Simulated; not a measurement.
# Sr2MoFeO6, PBE: a self-consistent calculation at fixed positions

Program: an electronic-structure code (development build), plane waves with its own PAW datasets. The cell is disordered. It was generated, and needn't be a real material.

## Input

Lengths are in Å, energies in eV and positions fractional. Keys for the starting density, mixing and convergence are left out.

```yaml
crystal:
  lattice:
    - [5.851494, -0.167389, 0.112155]
    - [-0.370528, 4.646907, -0.505567]
    - [-0.163185, 0.082315, 4.787206]
  atoms:
    - { symbol: Sr, position: [0.373208, 0.591422, 0.74787] }
    - { symbol: Sr, position: [0.002618, 0.291093, 0.162647] }
    - { symbol: Mo, position: [0.94398, 0.821288, 0.551399] }
    - { symbol: Fe, position: [0.516258, 0.138211, 0.056213] }
    - { symbol: O, position: [0.703416, 0.784834, 0.114763] }
    - { symbol: O, position: [0.478049, 0.134708, 0.508028] }
    - { symbol: O, position: [0.365759, 0.836122, 0.311594] }
    - { symbol: O, position: [0.692825, 0.43256, 0.470553] }
    - { symbol: O, position: [0.733435, 0.17381, 0.680022] }
    - { symbol: O, position: [0.974162, 0.772897, 0.006016] }
kpoints:
  mp_grid: { grid: [3, 4, 4], shift: [0.0, 0.0, 0.0] }
magnetization:
  spin_polarized: false
scf:
  occupations: { method: fermi_dirac }
  lower_state_search: "off"
hamiltonian:
  pseudopotentials: { kind: paw }
  xc: pbe
basis:
  ecutwfc: 420
```

## Result

- Free energy: -19913.1880 eV per cell, -1991.3188 eV per atom (its zero depends on the PAW datasets)
- Energy extrapolated to zero smearing: -19912.9914 eV per cell
- Valence electrons: 86
- k-points at the start of the run: 26
- Spin: not polarised

Electrons near each atom are the smooth valence density's integral over a sphere (radii in Å: Sr 1.40, Mo 1.40, Fe 1.40, O 0.95). The spheres may overlap, only waves up to 11 Å⁻¹ are summed, and the values aren't ionic charges.

| Atom | Electrons |
|---|---|
| Sr 1 | 8.23 |
| Sr 2 | 8.24 |
| Mo 3 | 12.44 |
| Fe 4 | 15.55 |
| O 5 | 5.48 |
| O 6 | 5.53 |
| O 7 | 5.50 |
| O 8 | 5.58 |
| O 9 | 5.54 |
| O 10 | 5.57 |

Long-wave Fourier components of the smooth valence density, as the integral over the cell of the density times exp(-iG·r), in electrons:

| h k l | d, Å | Re | Im |
|---|---|---|---|
| 1 0 0 | 5.818 | -8.83 | 11.7 |
| 0 0 1 | 4.771 | 0.92 | -4.90 |
| 0 1 0 | 4.642 | 11.6 | 0.45 |
| 1 -1 0 | 3.843 | -9.33 | -12.5 |
| 1 0 -1 | 3.736 | -5.14 | -3.58 |
| 1 0 1 | 3.644 | -5.49 | -0.40 |
| 0 1 -1 | 3.488 | 6.71 | -0.42 |
| 1 1 0 | 3.446 | -1.89 | 16.8 |
| 0 1 1 | 3.186 | 1.92 | -9.45 |
| 1 -1 1 | 3.081 | -5.35 | 8.63 |
| 1 -1 -1 | 2.911 | -1.60 | -0.07 |
| 1 1 -1 | 2.909 | -1.84 | -7.59 |
| 2 0 0 | 2.909 | 17.8 | 7.71 |
| 1 1 1 | 2.691 | -21.3 | 15.3 |

This state isn't known to be the ground state. Spin polarisation was switched off, and a magnetic state may lie much lower.
